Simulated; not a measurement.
# K2Br4Au2Li4Sb2, a composed functional: a self-consistent calculation at fixed positions

Program: an electronic-structure code (development build), plane waves with its own PAW datasets. The cell is a stack of two films. It was generated, and needn't be a real material.

## Input

Lengths are in Å, energies in eV and positions fractional. Keys for the starting density, mixing and convergence are left out.

```yaml
crystal:
  lattice:
    - [4.851374, 0.008397, -0.000582]
    - [2.418415, -4.205159, -0.002939]
    - [-0.001987, 0.010449, 16.608669]
  atoms:
    - { symbol: K, position: [0.458869, 0.198301, 0.150122] }
    - { symbol: K, position: [0.789559, 0.546944, 0.456081] }
    - { symbol: Br, position: [0.796679, 0.54588, 0.22679] }
    - { symbol: Br, position: [0.120801, 0.868517, 0.530533] }
    - { symbol: Br, position: [0.140627, 0.875222, 0.072067] }
    - { symbol: Br, position: [0.455839, 0.19634, 0.381039] }
    - { symbol: Au, position: [0.949782, 0.783519, 0.739213] }
    - { symbol: Au, position: [0.297207, 0.095156, 0.91435] }
    - { symbol: Li, position: [0.623065, 0.447613, 0.691653] }
    - { symbol: Li, position: [0.961487, 0.780488, 0.875693] }
    - { symbol: Sb, position: [0.308022, 0.102319, 0.779467] }
    - { symbol: Sb, position: [0.61195, 0.444446, 0.961494] }
    - { symbol: Li, position: [0.270611, 0.129095, 0.646484] }
    - { symbol: Li, position: [0.617238, 0.448031, 0.824946] }
kpoints:
  mp_grid: { grid: [4, 4, 1], shift: [0.0, 0.0, 0.0] }
magnetization:
  spin_polarized: false
scf:
  occupations: { method: methfessel_paxton, width: 0.0127 }
  lower_state_search: "off"
hamiltonian:
  pseudopotentials: { kind: paw }
  xc: { exchange: rpw86, correlation: pbe }
basis:
  ecutwfc: 420
```

## Result

- Free energy: -54740.3781 eV per cell, -3910.0270 eV per atom (its zero depends on the PAW datasets)
- Energy extrapolated to zero smearing: -54740.3782 eV per cell
- Valence electrons: 126
- k-points at the start of the run: 10
- Spin: not polarised

Electrons near each atom are the smooth valence density's integral over a sphere (radii in Å: K 1.40, Br 1.40, Au 1.40, Li 1.40, Sb 1.40). The spheres may overlap, only waves up to 11 Å⁻¹ are summed, and the values aren't ionic charges.

| Atom | Electrons |
|---|---|
| K 1 | 7.90 |
| K 2 | 7.90 |
| Br 3 | 6.01 |
| Br 4 | 6.04 |
| Br 5 | 6.03 |
| Br 6 | 6.03 |
| Au 7 | 17.89 |
| Au 8 | 18.12 |
| Li 9 | 2.57 |
| Li 10 | 3.00 |
| Sb 11 | 13.59 |
| Sb 12 | 13.14 |
| Li 13 | 2.91 |
| Li 14 | 3.08 |

Long-wave Fourier components of the smooth valence density, as its integral over the cell times exp(-iG·r), in electrons:

| h k l | d, Å | Re | Im |
|---|---|---|---|
| 0 0 1 | 16.609 | 24.4 | 33.1 |
| 0 0 2 | 8.304 | -5.69 | 19.0 |
| 0 0 3 | 5.536 | -8.68 | -10.2 |
| 1 0 0 | 4.210 | -5.61 | -10.2 |
| 0 1 0 | 4.209 | 10.8 | -5.88 |
| 1 1 0 | 4.197 | -12.9 | -5.57 |
| 0 0 4 | 4.152 | 15.2 | 24.2 |
| 0 1 -1 | 4.082 | 12.7 | -28.4 |
| 1 0 1 | 4.081 | -1.86 | -0.96 |
| 1 0 -1 | 4.080 | -26.8 | -20.4 |
| 0 1 1 | 4.079 | -0.98 | 2.64 |
| 1 1 -1 | 4.070 | 2.65 | -1.80 |
| 1 1 1 | 4.068 | 1.40 | -11.9 |
| 0 1 -2 | 3.756 | -19.6 | -7.97 |

This state isn't known to be the ground state.
